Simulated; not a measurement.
# F6K2Ir, PBE: a self-consistent calculation at fixed positions

Program: an electronic-structure code (development build), plane waves with its own PAW datasets. The cell is strained, with displaced atoms. It was generated, and needn't be a real material.

## Input

Lengths are in Å, energies in eV and positions fractional. Keys for the starting density, mixing and convergence are left out.

```yaml
crystal:
  lattice:
    - [5.699368, 0.014702, 0.014929]
    - [-2.836952, 4.980205, 0.044966]
    - [0.011993, 0.048637, 4.614007]
  atoms:
    - { symbol: F, position: [0.164617, 0.856829, 0.209992] }
    - { symbol: F, position: [0.163118, 0.341288, 0.200796] }
    - { symbol: F, position: [0.678926, 0.81515, 0.24308] }
    - { symbol: F, position: [0.859513, 0.187391, 0.750473] }
    - { symbol: F, position: [0.3445, 0.188158, 0.775124] }
    - { symbol: F, position: [0.843043, 0.664529, 0.761637] }
    - { symbol: K, position: [0.307852, 0.652627, 0.718124] }
    - { symbol: K, position: [0.67862, 0.331516, 0.315808] }
    - { symbol: Ir, position: [0.980351, 0.99833, 0.016665] }
kpoints:
  mp_grid: { grid: [4, 4, 4], shift: [0.5, 0.5, 0.0] }
magnetization:
  spin_polarized: false
scf:
  occupations: { method: gaussian, width: 0.0525 }
  lower_state_search: "off"
hamiltonian:
  pseudopotentials: { kind: paw }
  xc: pbe
basis:
  ecutwfc: 420
```

## Result

- Free energy: -19862.9410 eV per cell, -2206.9934 eV per atom (its zero depends on the PAW datasets)
- Energy extrapolated to zero smearing: -19862.9270 eV per cell
- Valence electrons: 77
- k-points at the start of the run: 32
- Spin: not polarised

Electrons near each atom are the smooth valence density's integral over a sphere (radii in Å: F 0.96, K 1.40, Ir 1.40). The spheres may overlap, only waves up to 11 Å⁻¹ are summed, and the values aren't ionic charges.

| Atom | Electrons |
|---|---|
| F 1 | 6.77 |
| F 2 | 6.73 |
| F 3 | 6.78 |
| F 4 | 6.71 |
| F 5 | 6.67 |
| F 6 | 6.68 |
| K 7 | 7.84 |
| K 8 | 7.84 |
| Ir 9 | 16.68 |

Long-wave Fourier components of the smooth valence density, as the integral over the cell of the density times exp(-iG·r), in electrons:

| h k l | d, Å | Re | Im |
|---|---|---|---|
| 0 1 0 | 4.987 | 10.7 | -1.15 |
| 1 0 0 | 4.959 | 15.8 | 1.17 |
| 1 -1 0 | 4.938 | 13.6 | 0.65 |
| 0 0 1 | 4.613 | 14.1 | -0.35 |
| 0 1 1 | 3.422 | 14.4 | -2.59 |
| 1 0 1 | 3.403 | 14.3 | -3.00 |
| 1 -1 -1 | 3.381 | 13.2 | 3.89 |
| 1 -1 1 | 3.361 | 13.9 | -1.04 |
| 1 0 -1 | 3.353 | 12.2 | -2.12 |
| 0 1 -1 | 3.351 | 10.7 | 3.62 |
| 1 1 0 | 2.878 | 7.98 | 1.19 |
| 1 -2 0 | 2.865 | 8.22 | -2.45 |
| 2 -1 0 | 2.850 | 8.08 | 3.89 |
| 0 2 0 | 2.493 | -11.2 | 1.41 |

This state isn't known to be the ground state.
